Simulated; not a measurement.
# F6PdHg2, a composed functional: a self-consistent calculation at fixed positions

Program: an electronic-structure code (development build), plane waves with its own PAW datasets. The cell is a known structure type with other elements put in, at an estimated volume. It was generated, and needn't be a real material.

## Input

Lengths are in Å, energies in eV and positions fractional. Keys for the starting density, mixing and convergence are left out.

```yaml
crystal:
  lattice:
    - [0.0, 4.127494, 4.127494]
    - [4.127494, 0.0, 4.127494]
    - [4.127494, 4.127494, 0.0]
  atoms:
    - { symbol: F, position: [0.79, 0.21, 0.21] }
    - { symbol: F, position: [0.21, 0.79, 0.21] }
    - { symbol: F, position: [0.21, 0.79, 0.79] }
    - { symbol: F, position: [0.79, 0.21, 0.79] }
    - { symbol: F, position: [0.21, 0.21, 0.79] }
    - { symbol: F, position: [0.79, 0.79, 0.21] }
    - { symbol: Pd, position: [0.0, 0.0, 0.0] }
    - { symbol: Hg, position: [0.25, 0.25, 0.25] }
    - { symbol: Hg, position: [0.75, 0.75, 0.75] }
kpoints:
  mp_grid: { grid: [2, 2, 2], shift: [0, 0, 0] }
magnetization:
  spin_polarized: false
scf:
  occupations: { method: fermi_dirac, width: 0.044 }
hamiltonian:
  pseudopotentials: { kind: paw }
  xc:
    exchange: pbe
    correlation: pbe
    exx: [{ coeff: 0.254, omega: 0.898 }, { coeff: 0.094 }]
basis:
  ecutwfc: 420
```

## Result

The hybrid ran on the mesh above. Its free energy and density were then corrected to a 4×4×4 mesh, by adding the change that a PBE run showed between the two meshes.

- Free energy: -39443.9721 eV per cell, -4382.6636 eV per atom (its zero depends on the PAW datasets)
- Valence electrons: 100
- k-points at the start of the run: 3
- Spin: not polarised

Electrons near each atom are the smooth valence density's integral over a sphere (radii in Å: F 0.96, Pd 1.40, Hg 1.40). The spheres may overlap, only waves up to 11 Å⁻¹ are summed, and the values aren't ionic charges.

| Atom | Electrons |
|---|---|
| F 1 | 6.84 |
| F 2 | 6.84 |
| F 3 | 6.84 |
| F 4 | 6.84 |
| F 5 | 6.84 |
| F 6 | 6.84 |
| Pd 7 | 20.86 |
| Hg 8 | 18.28 |
| Hg 9 | 18.28 |

Long-wave Fourier components of the smooth valence density, as its integral over the cell times exp(-iG·r), in electrons:

| h k l | d, Å | Re | Im |
|---|---|---|---|
| 0 0 1 | 4.766 | 24.0 | 0.00 |
| 0 1 0 | 4.766 | 24.0 | 0.00 |
| 1 0 0 | 4.766 | 24.0 | 0.00 |
| 1 1 1 | 4.766 | 24.0 | 0.00 |
| 0 1 1 | 4.128 | -2.96 | 0.00 |
| 1 0 1 | 4.128 | -2.96 | 0.00 |
| 1 1 0 | 4.128 | -2.96 | 0.00 |
| 0 1 -1 | 2.919 | 27.4 | 0.00 |
| 1 0 -1 | 2.919 | 27.4 | 0.00 |
| 1 1 2 | 2.919 | 27.4 | 0.00 |
| 1 -1 0 | 2.919 | 27.4 | 0.00 |
| 1 2 1 | 2.919 | 27.4 | 0.00 |
| 2 1 1 | 2.919 | 27.4 | 0.00 |
| 0 1 2 | 2.489 | 7.77 | 0.00 |

This state isn't known to be the ground state.
